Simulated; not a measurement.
# Cr2O2Br2, a composed functional: a self-consistent calculation at fixed positions

Program: an electronic-structure code (development build), plane waves with its own PAW datasets. The cell is strained, with displaced atoms. It was generated, and needn't be a real material.

## Input

Lengths are in Å, energies in eV and positions fractional. Keys for the starting density, mixing and convergence are left out.

```yaml
crystal:
  lattice:
    - [3.899182, 0.144558, 0.018504]
    - [0.120946, 3.162177, 0.041346]
    - [0.040044, 0.106947, 8.367019]
  atoms:
    - { symbol: Cr, position: [0.220426, 0.301952, 0.120784] }
    - { symbol: Cr, position: [0.739234, 0.77267, 0.888447] }
    - { symbol: O, position: [0.252976, 0.753348, 0.971941] }
    - { symbol: O, position: [0.726195, 0.217204, 0.018013] }
    - { symbol: Br, position: [0.247243, 0.643168, 0.318679] }
    - { symbol: Br, position: [0.764208, 0.255442, 0.67604] }
kpoints:
  mp_grid: { grid: [5, 6, 2], shift: [0.5, 0.0, 0.0] }
magnetization:
  spin_polarized: false
scf:
  occupations: { method: gaussian, width: 0.0448 }
  lower_state_search: "off"
hamiltonian:
  pseudopotentials: { kind: paw }
  xc: { exchange: { rpbe: 0.41, pbe: 0.59 }, correlation: lyp }
basis:
  ecutwfc: 420
```

## Result

- Free energy: -13468.1612 eV per cell, -2244.6935 eV per atom (its zero depends on the PAW datasets)
- Energy extrapolated to zero smearing: -13468.1529 eV per cell
- Valence electrons: 54
- k-points at the start of the run: 32
- Spin: not polarised

Electrons near each atom are the smooth valence density's integral over a sphere (radii in Å: Cr 1.40, O 0.95, Br 1.40). The spheres may overlap, only waves up to 11 Å⁻¹ are summed, and the values aren't ionic charges.

| Atom | Electrons |
|---|---|
| Cr 1 | 14.12 |
| Cr 2 | 14.13 |
| O 3 | 5.71 |
| O 4 | 5.74 |
| Br 5 | 6.49 |
| Br 6 | 6.24 |

Long-wave Fourier components of the smooth valence density, as its integral over the cell times exp(-iG·r), in electrons:

| h k l | d, Å | Re | Im |
|---|---|---|---|
| 0 0 1 | 8.365 | 25.6 | -0.26 |
| 0 0 2 | 4.182 | 6.75 | 0.23 |
| 1 0 0 | 3.891 | 0.84 | 0.07 |
| 1 0 1 | 3.539 | -18.9 | -1.10 |
| 1 0 -1 | 3.517 | 18.5 | 1.82 |
| 0 1 0 | 3.155 | -2.77 | -0.20 |
| 0 1 1 | 2.977 | -8.09 | 5.43 |
| 0 1 -1 | 2.927 | 9.27 | -3.26 |
| 1 0 2 | 2.860 | -12.3 | -0.98 |
| 1 0 -2 | 2.837 | 10.5 | 3.62 |
| 0 0 3 | 2.788 | 2.16 | 1.87 |
| 0 1 2 | 2.550 | -19.2 | 3.91 |
| 1 1 0 | 2.546 | -5.38 | 4.15 |
| 0 1 -2 | 2.489 | 22.2 | -1.72 |

This state isn't known to be the ground state.
